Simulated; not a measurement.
# U, PBE: a self-consistent calculation at fixed positions

Program: an electronic-structure code (development build), plane waves with its own PAW datasets. The cell is a known structure type with other elements put in, at an estimated volume. It was generated, and needn't be a real material.

## Input

Lengths are in Å, energies in eV and positions fractional. Keys for the starting density, mixing and convergence are left out.

```yaml
crystal:
  lattice:
    - [-1.884411, 1.884411, 1.884411]
    - [1.884411, -1.884411, 1.884411]
    - [1.884411, 1.884411, -1.884411]
  atoms:
    - { symbol: U, position: [0.0, 0.0, 0.0] }
kpoints:
  mp_grid: { grid: [7, 7, 7], shift: [0.5, 0.5, 0.5] }
magnetization:
  spin_polarized: false
scf:
  occupations: { method: fermi_dirac }
  lower_state_search: "off"
hamiltonian:
  pseudopotentials: { kind: paw }
  xc: pbe
basis:
  ecutwfc: 420
```

## Result

- Free energy: -14089.8469 eV per cell, -14089.8469 eV per atom (its zero depends on the PAW datasets)
- Energy extrapolated to zero smearing: -14089.7515 eV per cell
- Valence electrons: 14
- k-points at the start of the run: 20
- Spin: not polarised

Electrons near each atom are the smooth valence density's integral over a sphere (radii in Å: U 1.40). The spheres may overlap, only waves up to 11 Å⁻¹ are summed, and the values aren't ionic charges.

| Atom | Electrons |
|---|---|
| U 1 | 11.02 |

Long-wave Fourier components of the smooth valence density, as the integral over the cell of the density times exp(-iG·r), in electrons:

| h k l | d, Å | Re | Im |
|---|---|---|---|
| 1 0 0 | 2.665 | 4.30 | 0.00 |
| 0 0 1 | 2.665 | 4.30 | 0.00 |
| 0 1 0 | 2.665 | 4.30 | 0.00 |
| 0 1 -1 | 2.665 | 4.30 | 0.00 |
| 1 0 -1 | 2.665 | 4.30 | 0.00 |
| 1 -1 0 | 2.665 | 4.30 | 0.00 |
| 1 1 -1 | 1.884 | 1.58 | 0.00 |
| 1 -1 1 | 1.884 | 1.58 | 0.00 |
| 1 -1 -1 | 1.884 | 1.58 | 0.00 |
| 1 0 1 | 1.539 | 0.41 | 0.00 |
| 1 1 0 | 1.539 | 0.41 | 0.00 |
| 1 1 -2 | 1.539 | 0.41 | 0.00 |
| 2 0 -1 | 1.539 | 0.41 | 0.00 |
| 0 1 1 | 1.539 | 0.41 | 0.00 |

This state isn't known to be the ground state.
